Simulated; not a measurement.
# Ge2Fe2Nd, PBE: a self-consistent calculation at fixed positions

Program: an electronic-structure code (development build), plane waves with its own PAW datasets. The cell is a known structure type with other elements put in, at an estimated volume. It was generated, and needn't be a real material.

## Input

Lengths are in Å, energies in eV and positions fractional. Keys for the starting density, mixing and convergence are left out.

```yaml
crystal:
  lattice:
    - [0.0, 4.0000652, 0.0]
    - [4.0000652, 0.0, 0.0]
    - [2.0000331, 2.0000331, -5.28135953]
  atoms:
    - { symbol: Ge, position: [0.38, 0.38, 0.24] }
    - { symbol: Ge, position: [0.62, 0.62, 0.76] }
    - { symbol: Fe, position: [0.75, 0.25, 0.5], spin: 4.0 }
    - { symbol: Fe, position: [0.25, 0.75, 0.5], spin: 4.0 }
    - { symbol: Nd, position: [0.0, 0.0, 0.0], spin: 3.0 }
kpoints:
  mp_grid: { grid: [5, 5, 4], shift: [0.0, 0.0, 0.5] }
magnetization:
  spin_polarized: true
scf:
  occupations: { method: fermi_dirac, width: 0.0107 }
hamiltonian:
  pseudopotentials: { kind: paw }
  xc: pbe
basis:
  ecutwfc: 420
```

## Result

- Free energy: -24883.8786 eV per cell, -4976.7757 eV per atom (its zero depends on the PAW datasets)
- Energy extrapolated to zero smearing: -24883.8778 eV per cell
- Valence electrons: 74
- k-points at the start of the run: 30
- Spin: collinear
- Total spin moment of the cell: about 7.7 μB

Electrons near each atom are the smooth valence density's integral over a sphere (radii in Å: Ge 1.40, Fe 1.40, Nd 1.40). The spheres may overlap, only waves up to 11 Å⁻¹ are summed, and the values aren't ionic charges. The spin moments are the program's own, from other spheres that don't overlap.

| Atom | Electrons | Spin moment, μB |
|---|---|---|
| Ge 1 | 13.34 | -0.05 |
| Ge 2 | 13.34 | -0.05 |
| Fe 3 | 15.74 | 2.16 |
| Fe 4 | 15.74 | 2.16 |
| Nd 5 | 11.57 | 3.19 |

Long-wave Fourier components of the smooth valence density, as its integral over the cell times exp(-iG·r), in electrons:

| h k l | d, Å | Re | Im |
|---|---|---|---|
| 0 0 1 | 5.281 | -16.3 | 0.00 |
| 0 1 0 | 3.741 | -7.47 | 0.00 |
| 0 1 1 | 3.741 | -7.47 | 0.00 |
| 1 0 0 | 3.741 | -7.47 | 0.00 |
| 1 0 1 | 3.741 | -7.47 | 0.00 |
| 1 1 1 | 2.829 | 2.65 | 0.00 |
| 1 -1 0 | 2.829 | 2.65 | 0.00 |
| 0 1 -1 | 2.643 | 16.9 | 0.00 |
| 1 0 -1 | 2.643 | 16.9 | 0.00 |
| 0 1 2 | 2.643 | 16.9 | 0.00 |
| 1 0 2 | 2.643 | 16.9 | 0.00 |
| 0 0 2 | 2.641 | 8.62 | 0.00 |
| 1 1 0 | 2.493 | 26.3 | 0.00 |
| 1 1 2 | 2.493 | 26.3 | 0.00 |

This state isn't known to be the ground state. An open f shell has many self-consistent states, and a run often ends in a higher one.
